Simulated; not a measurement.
# SbO6HgHf2, LDA: a self-consistent calculation at fixed positions

Program: an electronic-structure code (development build), plane waves with its own PAW datasets. The cell is a known structure type with other elements put in, then strained and with its atoms displaced. It was generated, and needn't be a real material.

## Input

Lengths are in Å, energies in eV and positions fractional. Keys for the starting density, mixing and convergence are left out.

```yaml
crystal:
  lattice:
    - [-0.026933, 3.872747, 3.888614]
    - [3.831998, -0.060943, 3.922624]
    - [3.800423, 3.875183, -0.029368]
  atoms:
    - { symbol: Sb, position: [0.983285, 0.019667, 0.98208] }
    - { symbol: O, position: [0.838089, 0.20725, 0.241576] }
    - { symbol: O, position: [0.225711, 0.734903, 0.254441] }
    - { symbol: O, position: [0.232752, 0.746169, 0.761284] }
    - { symbol: O, position: [0.774639, 0.236354, 0.780688] }
    - { symbol: O, position: [0.213379, 0.225986, 0.801108] }
    - { symbol: O, position: [0.776504, 0.778772, 0.241082] }
    - { symbol: Hg, position: [0.519566, 0.523962, 0.446447] }
    - { symbol: Hf, position: [0.219914, 0.262232, 0.256952] }
    - { symbol: Hf, position: [0.745924, 0.738083, 0.762053] }
kpoints:
  mp_grid: { grid: [4, 4, 4], shift: [0.0, 0.0, 0.0] }
magnetization:
  spin_polarized: false
scf:
  occupations: { method: fermi_dirac }
  lower_state_search: "off"
hamiltonian:
  pseudopotentials: { kind: paw }
  xc: lda
basis:
  ecutwfc: 420
```

## Result

- Free energy: -54130.0455 eV per cell, -5413.0046 eV per atom (its zero depends on the PAW datasets)
- Energy extrapolated to zero smearing: -54129.9275 eV per cell
- Valence electrons: 123
- k-points at the start of the run: 36
- Spin: not polarised

Electrons near each atom are the smooth valence density's integral over a sphere (radii in Å: Sb 1.40, O 0.95, Hg 1.40, Hf 1.40). The spheres may overlap, only waves up to 11 Å⁻¹ are summed, and the values aren't ionic charges.

| Atom | Electrons |
|---|---|
| Sb 1 | 16.71 |
| O 2 | 5.90 |
| O 3 | 5.77 |
| O 4 | 5.75 |
| O 5 | 6.02 |
| O 6 | 5.86 |
| O 7 | 5.88 |
| Hg 8 | 19.36 |
| Hf 9 | 23.65 |
| Hf 10 | 23.62 |

Long-wave Fourier components of the smooth valence density, as its integral over the cell times exp(-iG·r), in electrons:

| h k l | d, Å | Re | Im |
|---|---|---|---|
| 0 1 0 | 4.534 | -4.75 | 1.16 |
| 0 0 1 | 4.484 | 0.40 | -4.38 |
| 1 0 0 | 4.482 | 5.96 | 2.80 |
| 1 1 1 | 4.440 | -2.72 | -0.15 |
| 1 1 0 | 3.920 | -4.41 | -8.48 |
| 1 0 1 | 3.904 | -4.98 | 1.31 |
| 0 1 1 | 3.829 | -4.26 | 1.97 |
| 0 1 -1 | 2.789 | 43.2 | -6.81 |
| 1 -1 0 | 2.755 | 44.7 | 9.57 |
| 2 1 1 | 2.744 | 43.1 | 4.47 |
| 1 2 1 | 2.741 | 44.0 | 1.37 |
| 1 0 -1 | 2.738 | 43.5 | 1.50 |
| 1 1 2 | 2.713 | 42.6 | 5.52 |
| 1 2 0 | 2.372 | -5.55 | 2.95 |

This state isn't known to be the ground state.
